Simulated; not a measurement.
# Li2Ni2S4, r2SCAN +U: a self-consistent calculation at fixed positions

Program: an electronic-structure code (development build), plane waves with its own PAW datasets. The cell is a known structure type with other elements put in, at an estimated volume. It was generated, and needn't be a real material.

## Input

Lengths are in Å, energies in eV and positions fractional. Keys for the starting density, mixing and convergence are left out.

```yaml
crystal:
  lattice:
    - [1.69376854, 0.97789952, 6.14902634]
    - [-1.69376854, 2.93369956, 0.0]
    - [5.08130561, -0.97789952, -6.14902634]
  atoms:
    - { symbol: Li, position: [0.0, 0.5, 0.5] }
    - { symbol: Li, position: [0.5, 0.5, 0.0] }
    - { symbol: Ni, position: [0.0, 0.0, 0.0] }
    - { symbol: Ni, position: [0.5, 0.0, 0.5] }
    - { symbol: S, position: [0.0334, 0.7333, 0.2333] }
    - { symbol: S, position: [0.5334, 0.7333, 0.7333] }
    - { symbol: S, position: [0.4666, 0.2667, 0.2667] }
    - { symbol: S, position: [0.9666, 0.2667, 0.7667] }
kpoints:
  mp_grid: { grid: [4, 6, 3], shift: [0.0, 0.0, 0.0] }
magnetization:
  spin_polarized: true
scf:
  occupations: { method: tetrahedron }
hamiltonian:
  pseudopotentials: { kind: paw }
  xc: r2scan
  hubbard:
    projectors: all-electron-ortho-atomic
    sites: [{ species: Ni, l: d, u_eff: 1.76 }]
basis:
  ecutwfc: 500
```

## Result

- Free energy: -15728.7955 eV per cell, -1966.0994 eV per atom (its zero depends on the PAW datasets)
- Valence electrons: 66
- k-points at the start of the run: 28
- Spin: collinear
- Total spin moment of the cell: about 2.0 μB

Electrons near each atom are the smooth valence density's integral over a sphere (radii in Å: Li 1.40, Ni 1.38, S 1.32). The spheres may overlap, only waves up to 11 Å⁻¹ are summed, and the values aren't ionic charges. The spin moments are the program's own, from other spheres that don't overlap.

| Atom | Electrons | Spin moment, μB |
|---|---|---|
| Li 1 | 2.59 | 0.03 |
| Li 2 | 2.59 | 0.03 |
| Ni 3 | 17.92 | 1.02 |
| Ni 4 | 17.92 | 1.02 |
| S 5 | 5.43 | -0.03 |
| S 6 | 5.43 | -0.03 |
| S 7 | 5.43 | -0.03 |
| S 8 | 5.43 | -0.03 |

Long-wave Fourier components of the smooth valence density, as its integral over the cell times exp(-iG·r), in electrons:

| h k l | d, Å | Re | Im |
|---|---|---|---|
| 1 0 -1 | 6.149 | 34.4 | 0.00 |
| 2 0 -2 | 3.075 | 22.2 | 0.00 |
| 0 1 0 | 2.897 | 22.1 | 0.00 |
| 0 1 -2 | 2.897 | 22.1 | 0.00 |
| 1 0 1 | 2.897 | 22.1 | 0.00 |
| 1 1 -1 | 2.796 | 20.6 | 0.00 |
| 1 -1 1 | 2.796 | 20.6 | 0.00 |
| 0 0 2 | 2.796 | 20.6 | 0.00 |
| 1 1 -3 | 2.475 | 34.0 | 0.00 |
| 1 -1 -1 | 2.475 | 34.0 | 0.00 |
| 2 0 0 | 2.475 | 34.0 | 0.00 |
| 2 1 -2 | 2.296 | 17.3 | 0.00 |
| 2 -1 0 | 2.296 | 17.3 | 0.00 |
| 1 0 -3 | 2.296 | 17.3 | 0.00 |

This state isn't known to be the ground state.
